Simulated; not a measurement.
# Sn2Al2Sr3, a composed functional: a self-consistent calculation at fixed positions

Program: an electronic-structure code (development build), plane waves with its own PAW datasets. The cell is strained, with displaced atoms. It was generated, and needn't be a real material.

## Input

Lengths are in Å, energies in eV and positions fractional. Keys for the starting density, mixing and convergence are left out.

```yaml
crystal:
  lattice:
    - [0.053559, 0.053319, 4.903959]
    - [4.610084, -0.012784, 0.04837]
    - [2.249924, 9.963542, -2.321054]
  atoms:
    - { symbol: Sn, position: [0.2963, 0.63154, 0.665774] }
    - { symbol: Sn, position: [0.674254, 0.27904, 0.264644] }
    - { symbol: Al, position: [0.416031, 0.089282, 0.863884] }
    - { symbol: Al, position: [0.506838, 0.922163, 0.162096] }
    - { symbol: Sr, position: [0.000779, 0.535179, 0.974146] }
    - { symbol: Sr, position: [0.150651, 0.787908, 0.386353] }
    - { symbol: Sr, position: [0.847166, 0.19098, 0.612403] }
kpoints:
  mp_grid: { grid: [3, 3, 1], shift: [0, 0, 0] }
magnetization:
  spin_polarized: false
scf:
  occupations: { method: fermi_dirac }
hamiltonian:
  pseudopotentials: { kind: paw }
  xc: { preset: r2scan0, exx: 0.151 }
basis:
  ecutwfc: 500
```

## Result

The hybrid ran on the mesh above. Its free energy and density were then corrected to a 4×4×2 mesh, by adding the change that an r2SCAN run showed between the two meshes.

- Free energy: -23823.6869 eV per cell, -3403.3838 eV per atom (its zero depends on the PAW datasets)
- Valence electrons: 64
- k-points at the start of the run: 5
- Spin: not polarised

Electrons near each atom are the smooth valence density's integral over a sphere (radii in Å: Sn 1.40, Al 1.40, Sr 1.40). The spheres may overlap, only waves up to 11 Å⁻¹ are summed, and the values aren't ionic charges.

| Atom | Electrons |
|---|---|
| Sn 1 | 12.42 |
| Sn 2 | 12.53 |
| Al 3 | 1.80 |
| Al 4 | 2.17 |
| Sr 5 | 7.95 |
| Sr 6 | 8.11 |
| Sr 7 | 8.04 |

Long-wave Fourier components of the smooth valence density, as its integral over the cell times exp(-iG·r), in electrons:

| h k l | d, Å | Re | Im |
|---|---|---|---|
| 0 0 1 | 9.995 | -9.65 | -0.54 |
| 0 0 2 | 4.997 | -8.83 | -5.42 |
| 1 0 0 | 4.785 | 3.77 | -1.50 |
| 1 0 -1 | 4.737 | -11.2 | 0.19 |
| 0 1 0 | 4.497 | -9.13 | -1.05 |
| 0 1 1 | 4.486 | -12.2 | -7.02 |
| 1 0 1 | 3.990 | 12.6 | 6.88 |
| 1 0 -2 | 3.909 | 13.0 | -7.62 |
| 0 1 -1 | 3.801 | 4.54 | 2.77 |
| 0 1 2 | 3.780 | -2.53 | 10.1 |
| 1 1 0 | 3.395 | 20.4 | 8.21 |
| 0 0 3 | 3.332 | 20.2 | 11.7 |
| 1 -1 -1 | 3.323 | 18.6 | -7.91 |
| 1 1 1 | 3.225 | -16.6 | -4.00 |

This state isn't known to be the ground state.
